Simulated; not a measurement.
# KF6IrRb2, PBEsol: a self-consistent calculation at fixed positions

Program: an electronic-structure code (development build), plane waves with its own PAW datasets. The cell is a known structure type with other elements put in, then strained and with its atoms displaced. It was generated, and needn't be a real material.

## Input

Lengths are in Å, energies in eV and positions fractional. Keys for the starting density, mixing and convergence are left out.

```yaml
crystal:
  lattice:
    - [-0.070366, 4.516788, 4.422496]
    - [4.416563, -0.032509, 4.384639]
    - [4.446757, 4.509125, -0.062703]
  atoms:
    - { symbol: K, position: [0.516884, 0.45893, 0.508633] }
    - { symbol: F, position: [0.784636, 0.233555, 0.206846] }
    - { symbol: F, position: [0.247647, 0.765946, 0.20291] }
    - { symbol: F, position: [0.20743, 0.814296, 0.752795] }
    - { symbol: F, position: [0.768237, 0.247207, 0.783035] }
    - { symbol: F, position: [0.167025, 0.255802, 0.785733] }
    - { symbol: F, position: [0.772956, 0.779859, 0.252646] }
    - { symbol: Ir, position: [0.017681, 0.017565, 0.003778] }
    - { symbol: Rb, position: [0.25085, 0.251964, 0.266139] }
    - { symbol: Rb, position: [0.721443, 0.785966, 0.752901] }
kpoints:
  mp_grid: { grid: [4, 4, 4], shift: [0.0, 0.5, 0.5] }
magnetization:
  spin_polarized: false
scf:
  occupations: { method: fermi_dirac, width: 0.0434 }
  lower_state_search: "off"
hamiltonian:
  pseudopotentials: { kind: paw }
  xc: pbesol
basis:
  ecutwfc: 420
```

## Result

- Free energy: -24555.9142 eV per cell, -2455.5914 eV per atom (its zero depends on the PAW datasets)
- Energy extrapolated to zero smearing: -24555.9142 eV per cell
- Valence electrons: 86
- k-points at the start of the run: 32
- Spin: not polarised

Electrons near each atom are the smooth valence density's integral over a sphere (radii in Å: K 1.40, F 0.96, Ir 1.40, Rb 1.40). The spheres may overlap, only waves up to 11 Å⁻¹ are summed, and the values aren't ionic charges.

| Atom | Electrons |
|---|---|
| K 1 | 7.93 |
| F 2 | 6.77 |
| F 3 | 6.71 |
| F 4 | 6.68 |
| F 5 | 6.67 |
| F 6 | 6.88 |
| F 7 | 6.67 |
| Ir 8 | 16.82 |
| Rb 9 | 7.44 |
| Rb 10 | 7.44 |

Long-wave Fourier components of the smooth valence density, as its integral over the cell times exp(-iG·r), in electrons:

| h k l | d, Å | Re | Im |
|---|---|---|---|
| 1 0 0 | 5.214 | 13.6 | 0.03 |
| 0 0 1 | 5.202 | 12.6 | 0.28 |
| 0 1 0 | 5.154 | 13.2 | -3.99 |
| 1 1 1 | 5.105 | 15.9 | -4.20 |
| 1 0 1 | 4.529 | 20.2 | -0.33 |
| 0 1 1 | 4.466 | 20.6 | -0.85 |
| 1 1 0 | 4.434 | 20.7 | -5.06 |
| 1 -1 0 | 3.194 | 13.4 | 1.46 |
| 1 0 -1 | 3.183 | 15.3 | -2.97 |
| 0 1 -1 | 3.177 | 13.2 | -2.00 |
| 1 1 2 | 3.166 | 14.3 | -7.04 |
| 2 1 1 | 3.159 | 15.3 | -3.63 |
| 1 2 1 | 3.111 | 13.4 | -1.32 |
| 2 0 1 | 2.731 | 10.7 | 1.40 |

This state isn't known to be the ground state.
